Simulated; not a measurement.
# Mg2Cu4O8, a composed functional: a self-consistent calculation at fixed positions

Program: an electronic-structure code (development build), plane waves with its own PAW datasets. The cell is a known structure type with other elements put in, at an estimated volume. It was generated, and needn't be a real material.

## Input

Lengths are in Å, energies in eV and positions fractional. Keys for the starting density, mixing and convergence are left out.

```yaml
crystal:
  lattice:
    - [0.0, 4.297405, 4.297405]
    - [4.297405, 0.0, 4.297405]
    - [4.297405, 4.297405, 0.0]
  atoms:
    - { symbol: Mg, position: [0.0, 0.0, 0.0] }
    - { symbol: Mg, position: [0.25, 0.25, 0.25] }
    - { symbol: Cu, position: [0.625, 0.625, 0.625] }
    - { symbol: Cu, position: [0.125, 0.625, 0.625] }
    - { symbol: Cu, position: [0.625, 0.625, 0.125] }
    - { symbol: Cu, position: [0.625, 0.125, 0.625] }
    - { symbol: O, position: [0.375, 0.375, 0.375] }
    - { symbol: O, position: [0.375, 0.875, 0.875] }
    - { symbol: O, position: [0.375, 0.375, 0.875] }
    - { symbol: O, position: [0.875, 0.375, 0.875] }
    - { symbol: O, position: [0.875, 0.375, 0.375] }
    - { symbol: O, position: [0.875, 0.875, 0.875] }
    - { symbol: O, position: [0.375, 0.875, 0.375] }
    - { symbol: O, position: [0.875, 0.875, 0.375] }
kpoints:
  mp_grid: { grid: [4, 4, 4], shift: [0.0, 0.0, 0.0] }
magnetization:
  spin_polarized: false
scf:
  occupations: { method: fermi_dirac }
  lower_state_search: "off"
hamiltonian:
  pseudopotentials: { kind: paw }
  xc: { exchange: r2scan, correlation: pbe }
basis:
  ecutwfc: 500
```

## Result

- Free energy: -34915.3334 eV per cell, -2493.9524 eV per atom (its zero depends on the PAW datasets)
- Energy extrapolated to zero smearing: -34915.0181 eV per cell
- Valence electrons: 144
- k-points at the start of the run: 8
- Spin: not polarised

Electrons near each atom are the smooth valence density's integral over a sphere (radii in Å: Mg 1.40, Cu 1.40, O 0.95). The spheres may overlap, only waves up to 11 Å⁻¹ are summed, and the values aren't ionic charges.

| Atom | Electrons |
|---|---|
| Mg 1 | 10.62 |
| Mg 2 | 10.62 |
| Cu 3 | 18.38 |
| Cu 4 | 18.38 |
| Cu 5 | 18.38 |
| Cu 6 | 18.38 |
| O 7 | 5.63 |
| O 8 | 5.63 |
| O 9 | 5.63 |
| O 10 | 5.63 |
| O 11 | 5.63 |
| O 12 | 5.63 |
| O 13 | 5.63 |
| O 14 | 5.63 |

Long-wave Fourier components of the smooth valence density, as its integral over the cell times exp(-iG·r), in electrons:

| h k l | d, Å | Re | Im |
|---|---|---|---|
| 0 0 1 | 4.962 | -15.4 | 15.4 |
| 0 1 0 | 4.962 | -15.4 | 15.4 |
| 1 0 0 | 4.962 | -15.4 | 15.4 |
| 1 1 1 | 4.962 | -15.4 | -15.4 |
| 0 1 -1 | 3.039 | 14.3 | 0.00 |
| 1 0 -1 | 3.039 | 14.3 | 0.00 |
| 1 1 2 | 3.039 | 14.3 | 0.00 |
| 1 -1 0 | 3.039 | 14.3 | 0.00 |
| 1 2 1 | 3.039 | 14.3 | 0.00 |
| 2 1 1 | 3.039 | 14.3 | 0.00 |
| 0 1 2 | 2.591 | 25.7 | 25.7 |
| 0 2 1 | 2.591 | 25.7 | 25.7 |
| 1 0 2 | 2.591 | 25.7 | 25.7 |
| 1 -1 1 | 2.591 | 25.7 | -25.7 |

This state isn't known to be the ground state.
